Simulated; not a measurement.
# Te2La2, LDA with spin-orbit coupling: a self-consistent calculation at fixed positions

Program: an electronic-structure code (development build), plane waves with its own PAW datasets. The cell is strained, with displaced atoms. It was generated, and needn't be a real material.

## Input

Lengths are in Å, energies in eV and positions fractional. Keys for the starting density, mixing and convergence are left out.

```yaml
crystal:
  lattice:
    - [-3.264664, 0.133179, 3.287546]
    - [3.206546, 0.088603, 3.229428]
    - [-0.044575, 6.670163, 0.221782]
  atoms:
    - { symbol: Te, position: [0.001844, 0.982669, 0.513309] }
    - { symbol: Te, position: [0.491608, 0.491248, 0.959458] }
    - { symbol: La, position: [0.046037, 0.026216, 0.011229] }
    - { symbol: La, position: [0.472791, 0.471204, 0.510714] }
kpoints:
  mp_grid: { grid: [4, 4, 3], shift: [0.0, 0.0, 0.0] }
magnetization:
  noncollinear: true
  spin_orbit: true
scf:
  occupations: { method: fermi_dirac }
hamiltonian:
  pseudopotentials: { kind: paw_fr }
  xc: lda
basis:
  ecutwfc: 420
```

## Result

- Free energy: -25827.8836 eV per cell, -6456.9709 eV per atom (its zero depends on the PAW datasets)
- Energy extrapolated to zero smearing: -25827.8217 eV per cell
- Valence electrons: 54
- k-points at the start of the run: 26
- Spin: spinor wavefunctions, with every site's spin moment under 0.01 μB

Electrons near each atom are the smooth valence density's integral over a sphere (radii in Å: Te 1.40, La 1.40). The spheres may overlap, only waves up to 11 Å⁻¹ are summed, and the values aren't ionic charges.

| Atom | Electrons |
|---|---|
| Te 1 | 14.25 |
| Te 2 | 14.29 |
| La 3 | 8.20 |
| La 4 | 8.21 |

Long-wave Fourier components of the smooth valence density, as its integral over the cell times exp(-iG·r), in electrons:

| h k l | d, Å | Re | Im |
|---|---|---|---|
| 0 0 1 | 6.658 | -0.41 | 4.74 |
| 1 0 0 | 4.628 | -0.18 | -3.96 |
| 0 1 0 | 4.548 | -0.05 | -1.67 |
| 1 0 1 | 3.905 | -11.2 | -3.85 |
| 0 1 1 | 3.824 | -11.1 | -4.44 |
| 1 0 -1 | 3.703 | -11.4 | 1.54 |
| 0 1 -1 | 3.691 | -11.1 | 0.91 |
| 0 0 2 | 3.329 | 28.4 | 1.99 |
| 1 1 0 | 3.253 | 28.3 | 1.63 |
| 1 -1 0 | 3.235 | 28.9 | -1.83 |
| 1 1 1 | 3.003 | -0.99 | 0.14 |
| 1 -1 1 | 2.924 | -0.15 | 3.75 |
| 1 -1 -1 | 2.895 | -0.29 | -2.43 |
| 1 1 -1 | 2.848 | 0.07 | -5.78 |

This state isn't known to be the ground state.
